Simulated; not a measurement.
# Te4Ce2, PBE: a self-consistent calculation at fixed positions

Program: an electronic-structure code (development build), plane waves with its own PAW datasets. The cell matches entry 9008336 of the Crystallography Open Database, at 1.049 times its volume per atom.

## Input

Lengths are in Å, energies in eV and positions fractional. Keys for the starting density, mixing and convergence are left out.

```yaml
crystal:
  lattice:
    - [4.592628, 0.0, 0.0]
    - [0.0, 4.592628, 0.0]
    - [0.0, 0.0, 9.266542]
  atoms:
    - { symbol: Te, position: [0.0, 0.0, 0.0] }
    - { symbol: Te, position: [0.5, 0.5, 0.0] }
    - { symbol: Te, position: [0.5, 0.0, 0.625] }
    - { symbol: Te, position: [0.0, 0.5, 0.375] }
    - { symbol: Ce, position: [0.5, 0.0, 0.26] }
    - { symbol: Ce, position: [0.0, 0.5, 0.74] }
kpoints:
  mp_grid: { grid: [4, 4, 2], shift: [0.5, 0.5, 0.0] }
magnetization:
  spin_polarized: false
scf:
  occupations: { method: fermi_dirac }
  lower_state_search: "off"
hamiltonian:
  pseudopotentials: { kind: paw }
  xc: pbe
basis:
  ecutwfc: 420
```

## Result

- Free energy: -41078.3227 eV per cell, -6846.3871 eV per atom (its zero depends on the PAW datasets)
- Energy extrapolated to zero smearing: -41078.0534 eV per cell
- Valence electrons: 88
- k-points at the start of the run: 6
- Spin: not polarised

Electrons near each atom are the smooth valence density's integral over a sphere (radii in Å: Te 1.40, Ce 1.40). The spheres may overlap, only waves up to 11 Å⁻¹ are summed, and the values aren't ionic charges.

| Atom | Electrons |
|---|---|
| Te 1 | 14.10 |
| Te 2 | 14.10 |
| Te 3 | 14.13 |
| Te 4 | 14.13 |
| Ce 5 | 9.23 |
| Ce 6 | 9.23 |

Long-wave Fourier components of the smooth valence density, as its integral over the cell times exp(-iG·r), in electrons:

| h k l | d, Å | Re | Im |
|---|---|---|---|
| 0 0 1 | 9.267 | 7.37 | 0.00 |
| 0 0 2 | 4.633 | 9.80 | 0.00 |
| 0 1 1 | 4.115 | 0.00 | 3.04 |
| 0 1 -1 | 4.115 | 0.00 | -3.04 |
| 1 0 1 | 4.115 | 0.00 | -3.04 |
| 1 0 -1 | 4.115 | 0.00 | 3.04 |
| 0 1 2 | 3.262 | 0.00 | -19.0 |
| 0 1 -2 | 3.262 | 0.00 | 19.0 |
| 1 0 2 | 3.262 | 0.00 | 19.0 |
| 1 0 -2 | 3.262 | 0.00 | -19.0 |
| 1 1 0 | 3.248 | -10.4 | 0.00 |
| 1 -1 0 | 3.248 | -10.4 | 0.00 |
| 0 0 3 | 3.089 | 34.4 | 0.00 |
| 1 1 1 | 3.065 | 33.2 | 0.00 |

This state isn't known to be the ground state.
